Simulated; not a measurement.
# Zn4Au2Cu2, HSE06: a self-consistent calculation at fixed positions

Program: an electronic-structure code (development build), plane waves with its own PAW datasets. The cell is strained, with displaced atoms. It was generated, and needn't be a real material.

## Input

Lengths are in Å, energies in eV and positions fractional. Keys for the starting density, mixing and convergence are left out.

```yaml
crystal:
  lattice:
    - [-3.01213, 6.586514, 2.932106]
    - [3.044642, -0.154799, 3.274215]
    - [2.812418, 3.154688, 0.077426]
  atoms:
    - { symbol: Zn, position: [0.131798, 0.370358, 0.290449] }
    - { symbol: Zn, position: [0.61897, 0.863944, 0.202757] }
    - { symbol: Zn, position: [0.406775, 0.158355, 0.749908] }
    - { symbol: Zn, position: [0.879463, 0.62432, 0.721433] }
    - { symbol: Au, position: [0.005181, 0.00522, 0.979763] }
    - { symbol: Au, position: [0.507184, 0.551233, 0.003458] }
    - { symbol: Cu, position: [0.263252, 0.75736, 0.464728] }
    - { symbol: Cu, position: [0.76218, 0.243452, 0.445875] }
kpoints:
  mp_grid: { grid: [2, 3, 3], shift: [0, 0, 0] }
magnetization:
  spin_polarized: false
scf:
  occupations: { method: fermi_dirac }
hamiltonian:
  pseudopotentials: { kind: paw }
  xc: hse06
basis:
  ecutwfc: 420
```

## Result

The hybrid ran on the mesh above. Its free energy and density were then corrected to a 3×5×5 mesh, by adding the change that a PBE run showed between the two meshes.

- Free energy: -52829.1112 eV per cell, -6603.6389 eV per atom (its zero depends on the PAW datasets)
- Valence electrons: 124
- k-points at the start of the run: 10
- Spin: not polarised

Electrons near each atom are the smooth valence density's integral over a sphere (radii in Å: Zn 1.40, Au 1.40, Cu 1.40). The spheres may overlap, only waves up to 11 Å⁻¹ are summed, and the values aren't ionic charges.

| Atom | Electrons |
|---|---|
| Zn 1 | 11.37 |
| Zn 2 | 11.58 |
| Zn 3 | 11.34 |
| Zn 4 | 11.32 |
| Au 5 | 17.97 |
| Au 6 | 18.17 |
| Cu 7 | 18.49 |
| Cu 8 | 18.50 |

Long-wave Fourier components of the smooth valence density, as its integral over the cell times exp(-iG·r), in electrons:

| h k l | d, Å | Re | Im |
|---|---|---|---|
| 1 0 0 | 7.050 | -1.92 | 1.08 |
| 0 1 0 | 3.917 | 0.27 | 2.99 |
| 1 -1 0 | 3.800 | -3.75 | 6.26 |
| 1 0 1 | 3.788 | -4.69 | 4.46 |
| 0 1 1 | 3.571 | 3.69 | 6.40 |
| 1 1 1 | 3.560 | -8.20 | -10.6 |
| 2 0 0 | 3.525 | -0.29 | 2.22 |
| 0 0 1 | 3.424 | -4.90 | -6.65 |
| 2 0 1 | 3.256 | 21.6 | 5.11 |
| 1 1 0 | 3.141 | 19.4 | -4.82 |
| 2 -1 0 | 2.967 | 0.79 | -2.96 |
| 1 -1 -1 | 2.908 | 16.6 | -5.33 |
| 2 1 1 | 2.892 | 13.9 | 4.57 |
| 1 0 -1 | 2.662 | -4.15 | 1.74 |

This state isn't known to be the ground state.
